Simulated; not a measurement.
# CaPb3, PBE: a self-consistent calculation at fixed positions

Program: an electronic-structure code (development build), plane waves with its own PAW datasets. The cell is strained, with displaced atoms. It was generated, and needn't be a real material.

## Input

Lengths are in Å, energies in eV and positions fractional. Keys for the starting density, mixing and convergence are left out.

```yaml
crystal:
  lattice:
    - [4.768671, 0.084908, 0.018464]
    - [0.084908, 4.916451, 0.015912]
    - [0.018464, 0.015912, 4.923024]
  atoms:
    - { symbol: Ca, position: [0.013752, 0.98514, 0.993115] }
    - { symbol: Pb, position: [0.990033, 0.494673, 0.485415] }
    - { symbol: Pb, position: [0.475174, 0.980717, 0.4941] }
    - { symbol: Pb, position: [0.496737, 0.506823, 0.011069] }
kpoints:
  mp_grid: { grid: [4, 4, 4], shift: [0.5, 0.5, 0.0] }
magnetization:
  spin_polarized: false
scf:
  occupations: { method: cold, width: 0.0832 }
  lower_state_search: "off"
hamiltonian:
  pseudopotentials: { kind: paw }
  xc: pbe
basis:
  ecutwfc: 420
```

## Result

- Free energy: -37537.2837 eV per cell, -9384.3209 eV per atom (its zero depends on the PAW datasets)
- Energy extrapolated to zero smearing: -37537.2818 eV per cell
- Valence electrons: 52
- k-points at the start of the run: 32
- Spin: not polarised

Electrons near each atom are the smooth valence density's integral over a sphere (radii in Å: Ca 1.40, Pb 1.40). The spheres may overlap, only waves up to 11 Å⁻¹ are summed, and the values aren't ionic charges.

| Atom | Electrons |
|---|---|
| Ca 1 | 8.44 |
| Pb 2 | 12.04 |
| Pb 3 | 12.04 |
| Pb 4 | 12.05 |

Long-wave Fourier components of the smooth valence density, as its integral over the cell times exp(-iG·r), in electrons:

| h k l | d, Å | Re | Im |
|---|---|---|---|
| 0 0 1 | 4.923 | -3.11 | -1.81 |
| 0 1 0 | 4.914 | -3.23 | 2.12 |
| 1 0 0 | 4.766 | -3.01 | -1.86 |
| 0 1 1 | 3.489 | -2.38 | 1.54 |
| 1 1 0 | 3.483 | -2.02 | -3.34 |
| 0 1 -1 | 3.467 | -2.39 | -1.13 |
| 1 0 1 | 3.437 | -2.43 | 0.46 |
| 1 0 -1 | 3.412 | -2.43 | -0.32 |
| 1 -1 0 | 3.363 | -2.44 | -1.11 |
| 1 1 1 | 2.857 | 26.1 | 3.12 |
| 1 1 -1 | 2.830 | 26.1 | 1.83 |
| 1 -1 1 | 2.778 | 25.6 | 0.56 |
| 1 -1 -1 | 2.776 | 25.5 | -0.69 |
| 0 0 2 | 2.461 | 22.1 | 1.05 |

This state isn't known to be the ground state.
